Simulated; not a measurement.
# HPb2, a composed functional: a self-consistent calculation at fixed positions

Program: an electronic-structure code (development build), plane waves with its own PAW datasets. The cell is a known structure type with other elements put in, then strained and with its atoms displaced. It was generated, and needn't be a real material.

## Input

Lengths are in Å, energies in eV and positions fractional. Keys for the starting density, mixing and convergence are left out.

```yaml
crystal:
  lattice:
    - [-0.101325, 3.16415, 3.140646]
    - [3.131476, 0.086119, 2.953201]
    - [3.378638, 3.223867, -0.161043]
  atoms:
    - { symbol: H, position: [0.003855, 0.996873, 0.014514] }
    - { symbol: Pb, position: [0.24474, 0.251285, 0.261849] }
    - { symbol: Pb, position: [0.743753, 0.762407, 0.754822] }
kpoints:
  mp_grid: { grid: [3, 4, 3], shift: [0, 0, 0] }
magnetization:
  spin_polarized: false
scf:
  occupations: { method: gaussian, width: 0.3 }
hamiltonian:
  pseudopotentials: { kind: paw }
  xc: { preset: r2scan0, exx: 0.162 }
basis:
  ecutwfc: 500
```

## Result

The hybrid ran on the mesh above. Its free energy and density were then corrected to a 5×5×5 mesh, by adding the change that an r2SCAN run showed between the two meshes.

- Free energy: -23852.6501 eV per cell, -7950.8834 eV per atom (its zero depends on the PAW datasets)
- Valence electrons: 29
- k-points at the start of the run: 19
- Spin: not polarised

Electrons near each atom are the smooth valence density's integral over a sphere (radii in Å: H 0.66, Pb 1.40). The spheres may overlap, only waves up to 11 Å⁻¹ are summed, and the values aren't ionic charges.

| Atom | Electrons |
|---|---|
| H 1 | 0.53 |
| Pb 2 | 12.00 |
| Pb 3 | 12.00 |

Long-wave Fourier components of the smooth valence density, as its integral over the cell times exp(-iG·r), in electrons:

| h k l | d, Å | Re | Im |
|---|---|---|---|
| 0 0 1 | 3.857 | 0.41 | -0.05 |
| 1 0 0 | 3.768 | 0.75 | -0.02 |
| 1 1 1 | 3.613 | 0.62 | -0.06 |
| 0 1 0 | 3.487 | 1.39 | -0.02 |
| 0 1 1 | 3.288 | -15.5 | 1.51 |
| 1 0 1 | 3.148 | -15.0 | 0.17 |
| 1 1 0 | 3.114 | -14.8 | 0.10 |
| 1 0 -1 | 2.394 | 11.8 | 1.03 |
| 1 1 2 | 2.328 | 11.4 | -1.32 |
| 2 1 1 | 2.227 | 10.6 | -0.30 |
| 1 -1 0 | 2.224 | 10.6 | 0.78 |
| 0 1 -1 | 2.201 | 10.4 | 0.15 |
| 1 2 1 | 2.148 | 10.1 | -1.02 |
| 0 1 2 | 2.053 | 0.51 | -0.09 |

This state isn't known to be the ground state.
